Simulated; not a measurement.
# GdMn12, PBE: a self-consistent calculation at fixed positions

Program: an electronic-structure code (development build), plane waves with its own PAW datasets. The cell matches entry 8104222 of the Crystallography Open Database, at 0.994 times its volume per atom.

## Input

Lengths are in Å, energies in eV and positions fractional. Keys for the starting density, mixing and convergence are left out.

```yaml
crystal:
  lattice:
    - [0.0, 0.0, 4.772489]
    - [4.303424, -4.303424, 2.386245]
    - [4.303424, 4.303424, -2.386245]
  atoms:
    - { symbol: Gd, position: [0.0, 0.0, 0.0] }
    - { symbol: Mn, position: [0.0, 0.36, 0.36] }
    - { symbol: Mn, position: [0.36, 0.64, 0.36] }
    - { symbol: Mn, position: [0.0, 0.64, 0.64] }
    - { symbol: Mn, position: [0.64, 0.36, 0.64] }
    - { symbol: Mn, position: [0.5, 0.78, 0.78] }
    - { symbol: Mn, position: [0.28, 0.22, 0.78] }
    - { symbol: Mn, position: [0.5, 0.22, 0.22] }
    - { symbol: Mn, position: [0.72, 0.78, 0.22] }
    - { symbol: Mn, position: [0.5, 0.0, 0.5] }
    - { symbol: Mn, position: [0.5, 0.5, 0.0] }
    - { symbol: Mn, position: [0.0, 0.0, 0.5] }
    - { symbol: Mn, position: [0.0, 0.5, 0.0] }
kpoints:
  mp_grid: { grid: [4, 3, 3], shift: [0.0, 0.0, 0.0] }
magnetization:
  spin_polarized: false
scf:
  occupations: { method: fermi_dirac }
  lower_state_search: "off"
hamiltonian:
  pseudopotentials: { kind: paw }
  xc: pbe
basis:
  ecutwfc: 420
```

## Result

- Free energy: -56109.4036 eV per cell, -4316.1080 eV per atom (its zero depends on the PAW datasets)
- Energy extrapolated to zero smearing: -56108.6780 eV per cell
- Valence electrons: 198
- k-points at the start of the run: 14
- Spin: not polarised

Electrons near each atom are the smooth valence density's integral over a sphere (radii in Å: Gd 1.40, Mn 1.40). The spheres may overlap, only waves up to 11 Å⁻¹ are summed, and the values aren't ionic charges.

| Atom | Electrons |
|---|---|
| Gd 1 | 15.92 |
| Mn 2 | 14.61 |
| Mn 3 | 14.61 |
| Mn 4 | 14.61 |
| Mn 5 | 14.61 |
| Mn 6 | 14.76 |
| Mn 7 | 14.77 |
| Mn 8 | 14.76 |
| Mn 9 | 14.77 |
| Mn 10 | 14.96 |
| Mn 11 | 14.96 |
| Mn 12 | 14.96 |
| Mn 13 | 14.96 |

Long-wave Fourier components of the smooth valence density, as its integral over the cell times exp(-iG·r), in electrons:

| h k l | d, Å | Re | Im |
|---|---|---|---|
| 0 0 1 | 6.086 | -8.98 | 0.00 |
| 0 1 0 | 6.086 | -8.98 | 0.00 |
| 0 1 1 | 4.303 | -14.2 | 0.00 |
| 0 1 -1 | 4.303 | -14.2 | 0.00 |
| 1 0 0 | 4.174 | -6.96 | 0.00 |
| 1 0 -1 | 4.174 | -6.96 | 0.00 |
| 1 1 0 | 4.174 | -6.96 | 0.00 |
| 1 1 -1 | 4.174 | -6.96 | 0.00 |
| 0 0 2 | 3.043 | 5.73 | 0.00 |
| 0 2 0 | 3.043 | 5.73 | 0.00 |
| 1 0 1 | 2.996 | 8.80 | 0.00 |
| 1 1 1 | 2.996 | 8.80 | 0.00 |
| 1 -1 0 | 2.996 | 8.80 | 0.00 |
| 1 -1 -1 | 2.996 | 8.80 | 0.00 |

This state isn't known to be the ground state.
